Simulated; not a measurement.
# Se8Ga4Cd2, PBE: a self-consistent calculation at fixed positions

Program: an electronic-structure code (development build), plane waves with its own PAW datasets. The cell is a slab in vacuum. It was generated, and needn't be a real material.

## Input

Lengths are in Å, energies in eV and positions fractional. Keys for the starting density, mixing and convergence are left out.

```yaml
crystal:
  lattice:
    - [6.906895, 0.0, 0.0]
    - [-2.611536, 5.287287, 0.0]
    - [0.0, 0.0, 26.33828379]
  atoms:
    - { symbol: Se, position: [0.454938, 0.470012, 0.39017246] }
    - { symbol: Se, position: [0.907229, 0.723909, 0.58380768] }
    - { symbol: Se, position: [0.811086, 0.193832, 0.32272414] }
    - { symbol: Se, position: [0.244486, 0.380153, 0.53023973] }
    - { symbol: Se, position: [0.640153, 0.114211, 0.47379957] }
    - { symbol: Se, position: [0.106041, 0.279714, 0.67727586] }
    - { symbol: Se, position: [0.043771, 0.715283, 0.4203862] }
    - { symbol: Se, position: [0.532167, 0.000282, 0.62598473] }
    - { symbol: Ga, position: [0.732372, 0.37674, 0.40381724] }
    - { symbol: Ga, position: [0.197677, 0.605479, 0.60473724] }
    - { symbol: Ga, position: [0.3602, 0.656574, 0.44663219] }
    - { symbol: Ga, position: [0.781299, 0.886436, 0.66297901] }
    - { symbol: Cd, position: [0.127844, 0.052301, 0.36154434] }
    - { symbol: Cd, position: [0.58644, 0.279988, 0.55610231] }
kpoints:
  mp_grid: { grid: [3, 4, 1], shift: [0.5, 0.5, 0.0] }
magnetization:
  spin_polarized: false
scf:
  occupations: { method: fermi_dirac }
  lower_state_search: "off"
hamiltonian:
  pseudopotentials: { kind: paw }
  xc: pbe
efield:
  axis: 3
  dipole_correction: true
  amplitude: -0.22
basis:
  ecutwfc: 420
```

## Result

- Free energy: -75396.7045 eV per cell, -5385.4789 eV per atom (its zero depends on the PAW datasets)
- Energy extrapolated to zero smearing: -75396.6211 eV per cell
- Valence electrons: 220
- k-points at the start of the run: 6
- Spin: not polarised

Electrons near each atom are the smooth valence density's integral over a sphere (radii in Å: Se 1.40, Ga 1.40, Cd 1.40). The spheres may overlap, only waves up to 11 Å⁻¹ are summed, and the values aren't ionic charges.

| Atom | Electrons |
|---|---|
| Se 1 | 15.40 |
| Se 2 | 14.95 |
| Se 3 | 14.81 |
| Se 4 | 14.95 |
| Se 5 | 15.14 |
| Se 6 | 14.92 |
| Se 7 | 15.26 |
| Se 8 | 15.18 |
| Ga 9 | 12.46 |
| Ga 10 | 11.97 |
| Ga 11 | 12.21 |
| Ga 12 | 11.91 |
| Cd 13 | 18.71 |
| Cd 14 | 18.88 |

Long-wave Fourier components of the smooth valence density, as its integral over the cell times exp(-iG·r), in electrons:

| h k l | d, Å | Re | Im |
|---|---|---|---|
| 0 0 1 | 26.338 | -168 | 1.05 |
| 0 0 2 | 13.169 | 52.5 | 1.25 |
| 0 0 3 | 8.779 | 41.3 | -4.99 |
| 0 0 4 | 6.585 | -64.2 | 4.61 |
| 1 0 0 | 6.193 | 0.56 | 3.49 |
| 1 0 1 | 6.028 | 11.3 | -2.04 |
| 1 0 -1 | 6.028 | 7.40 | 2.32 |
| 1 0 2 | 5.604 | -23.9 | -1.69 |
| 1 0 -2 | 5.604 | -30.0 | -10.5 |
| 1 -1 0 | 5.361 | -10.7 | 4.68 |
| 0 1 0 | 5.287 | -4.01 | -27.8 |
| 0 0 5 | 5.268 | 35.7 | 2.26 |
| 1 -1 1 | 5.253 | -2.96 | 5.06 |
| 1 -1 -1 | 5.253 | 29.6 | 5.94 |

This state isn't known to be the ground state.
